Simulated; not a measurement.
# LaSi2Co2, a composed functional: a self-consistent calculation at fixed positions

Program: an electronic-structure code (development build), plane waves with its own PAW datasets. The cell matches entry 1521864 of the Crystallography Open Database, at 1.001 times its volume per atom.

## Input

Lengths are in Å, energies in eV and positions fractional. Keys for the starting density, mixing and convergence are left out.

```yaml
crystal:
  lattice:
    - [0.0, 4.019831, 0.0]
    - [4.019831, 0.0, 0.0]
    - [2.009915, 2.009915, -5.042296]
  atoms:
    - { symbol: La, position: [0.0, 0.0, 0.0] }
    - { symbol: Si, position: [0.38, 0.38, 0.24] }
    - { symbol: Si, position: [0.62, 0.62, 0.76] }
    - { symbol: Co, position: [0.75, 0.25, 0.5] }
    - { symbol: Co, position: [0.25, 0.75, 0.5] }
kpoints:
  mp_grid: { grid: [5, 5, 4], shift: [0.5, 0.5, 0.0] }
magnetization:
  spin_polarized: false
scf:
  occupations: { method: fermi_dirac, width: 0.0183 }
  lower_state_search: "off"
hamiltonian:
  pseudopotentials: { kind: paw }
  xc:
    exchange: { pbe: { weight: 1.0, kappa: 0.735, mu: 0.1262 } }
    correlation: lyp
basis:
  ecutwfc: 420
```

## Result

- Free energy: -17569.5995 eV per cell, -3513.9199 eV per atom (its zero depends on the PAW datasets)
- Energy extrapolated to zero smearing: -17569.5964 eV per cell
- Valence electrons: 53
- k-points at the start of the run: 33
- Spin: not polarised

Electrons near each atom are the smooth valence density's integral over a sphere (radii in Å: La 1.40, Si 1.40, Co 1.39). The spheres may overlap, only waves up to 11 Å⁻¹ are summed, and the values aren't ionic charges.

| Atom | Electrons |
|---|---|
| La 1 | 8.32 |
| Si 2 | 3.68 |
| Si 3 | 3.68 |
| Co 4 | 16.75 |
| Co 5 | 16.75 |

Long-wave Fourier components of the smooth valence density, as its integral over the cell times exp(-iG·r), in electrons:

| h k l | d, Å | Re | Im |
|---|---|---|---|
| 0 0 1 | 5.042 | -22.6 | 0.00 |
| 0 1 0 | 3.734 | 2.94 | 0.00 |
| 0 1 1 | 3.734 | 2.95 | 0.00 |
| 1 0 0 | 3.734 | 2.94 | 0.00 |
| 1 0 1 | 3.734 | 2.95 | 0.00 |
| 1 1 1 | 2.842 | -19.1 | 0.00 |
| 1 -1 0 | 2.842 | -19.1 | 0.00 |
| 0 1 2 | 2.579 | 3.79 | 0.00 |
| 0 1 -1 | 2.579 | 3.79 | 0.00 |
| 1 0 2 | 2.579 | 3.79 | 0.00 |
| 1 0 -1 | 2.579 | 3.79 | 0.00 |
| 0 0 2 | 2.521 | 24.3 | 0.00 |
| 1 1 0 | 2.476 | 25.2 | 0.00 |
| 1 1 2 | 2.476 | 25.2 | 0.00 |

This state isn't known to be the ground state.
